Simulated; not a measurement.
# ReBr2, a composed functional: a self-consistent calculation at fixed positions

Program: an electronic-structure code (development build), plane waves with its own PAW datasets. The cell is a known structure type with other elements put in, at an estimated volume. It was generated, and needn't be a real material.

## Input

Lengths are in Å, energies in eV and positions fractional. Keys for the starting density, mixing and convergence are left out.

```yaml
crystal:
  lattice:
    - [1.071363, -3.567655, 0.0]
    - [0.0, 1.944688, -3.177138]
    - [6.475845, 0.0, 0.0]
  atoms:
    - { symbol: Re, position: [0.0, 0.0, 0.0] }
    - { symbol: Br, position: [0.5, 0.75, 0.75] }
    - { symbol: Br, position: [0.5, 0.25, 0.25] }
kpoints:
  mp_grid: { grid: [4, 4, 2], shift: [0, 0, 0] }
magnetization:
  spin_polarized: false
scf:
  occupations: { method: fermi_dirac }
hamiltonian:
  pseudopotentials: { kind: paw }
  xc:
    exchange: hjs_pbesol
    correlation: pbesol
    exx: { coeff: 0.205, omega: 0.197 }
basis:
  ecutwfc: 420
```

## Result

The hybrid ran on the mesh above. Its free energy and density were then corrected to a 6×6×3 mesh, by adding the change that a PBEsol run showed between the two meshes.

- Free energy: -16261.5738 eV per cell, -5420.5246 eV per atom (its zero depends on the PAW datasets)
- Valence electrons: 29
- k-points at the start of the run: 14
- Spin: not polarised

Electrons near each atom are the smooth valence density's integral over a sphere (radii in Å: Re 1.40, Br 1.40). The spheres may overlap, only waves up to 11 Å⁻¹ are summed, and the values aren't ionic charges.

| Atom | Electrons |
|---|---|
| Re 1 | 13.42 |
| Br 2 | 6.16 |
| Br 3 | 6.16 |

Long-wave Fourier components of the smooth valence density, as its integral over the cell times exp(-iG·r), in electrons:

| h k l | d, Å | Re | Im |
|---|---|---|---|
| 0 0 1 | 6.108 | 12.8 | 0.00 |
| 0 1 0 | 3.177 | 8.73 | 0.00 |
| 1 0 1 | 3.177 | 8.72 | 0.00 |
| 1 -1 0 | 3.177 | 8.73 | 0.00 |
| 0 0 2 | 3.054 | 2.60 | 0.00 |
| 0 1 1 | 3.043 | 2.58 | 0.00 |
| 1 -1 1 | 3.043 | 2.58 | 0.00 |
| 1 0 0 | 3.043 | 2.58 | 0.00 |
| 0 1 -1 | 2.638 | 11.2 | 0.00 |
| 1 0 2 | 2.638 | 11.2 | 0.00 |
| 1 -1 -1 | 2.638 | 11.2 | 0.00 |
| 0 1 2 | 2.421 | 6.30 | 0.00 |
| 1 0 -1 | 2.421 | 6.30 | 0.00 |
| 1 -1 2 | 2.421 | 6.30 | 0.00 |

This state isn't known to be the ground state.
